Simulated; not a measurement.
# Ag2Ga2S4, PBE: a self-consistent calculation at fixed positions

Program: an electronic-structure code (development build), plane waves with its own PAW datasets. The cell is a known structure type with other elements put in, at an estimated volume. It was generated, and needn't be a real material.

## Input

Lengths are in Å, energies in eV and positions fractional. Keys for the starting density, mixing and convergence are left out.

```yaml
crystal:
  lattice:
    - [0.0, 5.736351, 0.0]
    - [5.736351, 0.0, 0.0]
    - [2.868175, 2.868175, -5.224468]
  atoms:
    - { symbol: Ag, position: [0.0, 0.0, 0.0] }
    - { symbol: Ag, position: [0.75, 0.25, 0.5] }
    - { symbol: Ga, position: [0.5, 0.5, 0.0] }
    - { symbol: Ga, position: [0.25, 0.75, 0.5] }
    - { symbol: S, position: [0.375, 0.395, 0.75] }
    - { symbol: S, position: [0.605, 0.125, 0.25] }
    - { symbol: S, position: [0.875, 0.855, 0.75] }
    - { symbol: S, position: [0.145, 0.625, 0.25] }
kpoints:
  mp_grid: { grid: [4, 4, 4], shift: [0.0, 0.0, 0.5] }
magnetization:
  spin_polarized: false
scf:
  occupations: { method: fermi_dirac, width: 0.0608 }
  lower_state_search: "off"
hamiltonian:
  pseudopotentials: { kind: paw }
  xc: pbe
basis:
  ecutwfc: 420
```

## Result

- Free energy: -26359.3634 eV per cell, -3294.9204 eV per atom (its zero depends on the PAW datasets)
- Energy extrapolated to zero smearing: -26359.3634 eV per cell
- Valence electrons: 88
- k-points at the start of the run: 11
- Spin: not polarised

Electrons near each atom are the smooth valence density's integral over a sphere (radii in Å: Ag 1.40, Ga 1.40, S 1.32). The spheres may overlap, only waves up to 11 Å⁻¹ are summed, and the values aren't ionic charges.

| Atom | Electrons |
|---|---|
| Ag 1 | 18.16 |
| Ag 2 | 18.16 |
| Ga 3 | 12.15 |
| Ga 4 | 12.15 |
| S 5 | 5.42 |
| S 6 | 5.42 |
| S 7 | 5.42 |
| S 8 | 5.42 |

Long-wave Fourier components of the smooth valence density, as its integral over the cell times exp(-iG·r), in electrons:

| h k l | d, Å | Re | Im |
|---|---|---|---|
| 0 1 0 | 5.028 | 4.38 | -4.38 |
| 1 0 0 | 5.028 | 4.38 | 4.38 |
| 0 1 1 | 5.028 | 4.38 | 4.38 |
| 1 0 1 | 5.028 | 4.38 | -4.38 |
| 1 1 0 | 3.204 | 45.0 | 11.6 |
| 1 -1 1 | 3.204 | 45.0 | 11.6 |
| 1 -1 -1 | 3.204 | 45.0 | -11.6 |
| 1 1 2 | 3.204 | 45.0 | -11.6 |
| 0 1 2 | 2.977 | 4.13 | -4.13 |
| 0 1 -1 | 2.977 | 4.13 | 4.13 |
| 1 0 2 | 2.977 | 4.13 | 4.13 |
| 1 0 -1 | 2.977 | 4.13 | -4.13 |
| 0 2 1 | 2.868 | 32.6 | 0.00 |
| 2 0 1 | 2.868 | 32.6 | 0.00 |

This state isn't known to be the ground state.
